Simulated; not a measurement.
# Pt4Ga6, r2SCAN: a self-consistent calculation at fixed positions

Program: an electronic-structure code (development build), plane waves with its own PAW datasets. The cell is a slab in vacuum. It was generated, and needn't be a real material.

## Input

Lengths are in Å, energies in eV and positions fractional. Keys for the starting density, mixing and convergence are left out.

```yaml
crystal:
  lattice:
    - [4.242618, 0.0, 0.0]
    - [0.091677, -5.146172, 0.0]
    - [0.0, 0.0, 17.308358]
  atoms:
    - { symbol: Pt, position: [0.27119, 0.167644, 0.032807] }
    - { symbol: Pt, position: [0.773392, 0.133909, 0.252372] }
    - { symbol: Pt, position: [0.271156, 0.845925, 0.180159] }
    - { symbol: Pt, position: [0.795603, 0.858494, 0.394972] }
    - { symbol: Ga, position: [0.749873, 0.994787, 0.107948] }
    - { symbol: Ga, position: [0.259709, 0.003275, 0.31771] }
    - { symbol: Ga, position: [0.242044, 0.642208, 0.034277] }
    - { symbol: Ga, position: [0.771742, 0.637538, 0.245974] }
    - { symbol: Ga, position: [0.236686, 0.35163, 0.18332] }
    - { symbol: Ga, position: [0.804711, 0.401872, 0.385047] }
kpoints:
  mp_grid: { grid: [4, 4, 1], shift: [0.0, 0.0, 0.0] }
magnetization:
  spin_polarized: false
scf:
  occupations: { method: fermi_dirac }
  lower_state_search: "off"
hamiltonian:
  pseudopotentials: { kind: paw }
  xc: r2scan
basis:
  ecutwfc: 500
```

## Result

- Free energy: -72890.2100 eV per cell, -7289.0210 eV per atom (its zero depends on the PAW datasets)
- Energy extrapolated to zero smearing: -72890.1623 eV per cell
- Valence electrons: 150
- k-points at the start of the run: 10
- Spin: not polarised

Electrons near each atom are the smooth valence density's integral over a sphere (radii in Å: Pt 1.40, Ga 1.40). The spheres may overlap, only waves up to 11 Å⁻¹ are summed, and the values aren't ionic charges.

| Atom | Electrons |
|---|---|
| Pt 1 | 16.94 |
| Pt 2 | 17.36 |
| Pt 3 | 17.34 |
| Pt 4 | 16.97 |
| Ga 5 | 12.15 |
| Ga 6 | 12.29 |
| Ga 7 | 11.89 |
| Ga 8 | 12.21 |
| Ga 9 | 12.14 |
| Ga 10 | 11.99 |

Long-wave Fourier components of the smooth valence density, as its integral over the cell times exp(-iG·r), in electrons:

| h k l | d, Å | Re | Im |
|---|---|---|---|
| 0 0 1 | 17.308 | 23.7 | -104 |
| 0 0 2 | 8.654 | -21.2 | -8.34 |
| 0 0 3 | 5.769 | 14.2 | -12.2 |
| 0 1 0 | 5.146 | 27.7 | 1.69 |
| 0 1 1 | 4.933 | 6.79 | -27.3 |
| 0 1 -1 | 4.933 | 1.99 | 14.7 |
| 0 1 2 | 4.423 | -8.96 | -4.10 |
| 0 1 -2 | 4.423 | -4.44 | 2.34 |
| 0 0 4 | 4.327 | 3.63 | 0.59 |
| 1 0 0 | 4.242 | 8.02 | -1.11 |
| 1 0 1 | 4.120 | 1.53 | -45.0 |
| 1 0 -1 | 4.120 | -15.8 | -32.2 |
| 0 1 3 | 3.840 | 8.41 | -11.0 |
| 0 1 -3 | 3.840 | -1.32 | -1.60 |

This state isn't known to be the ground state.
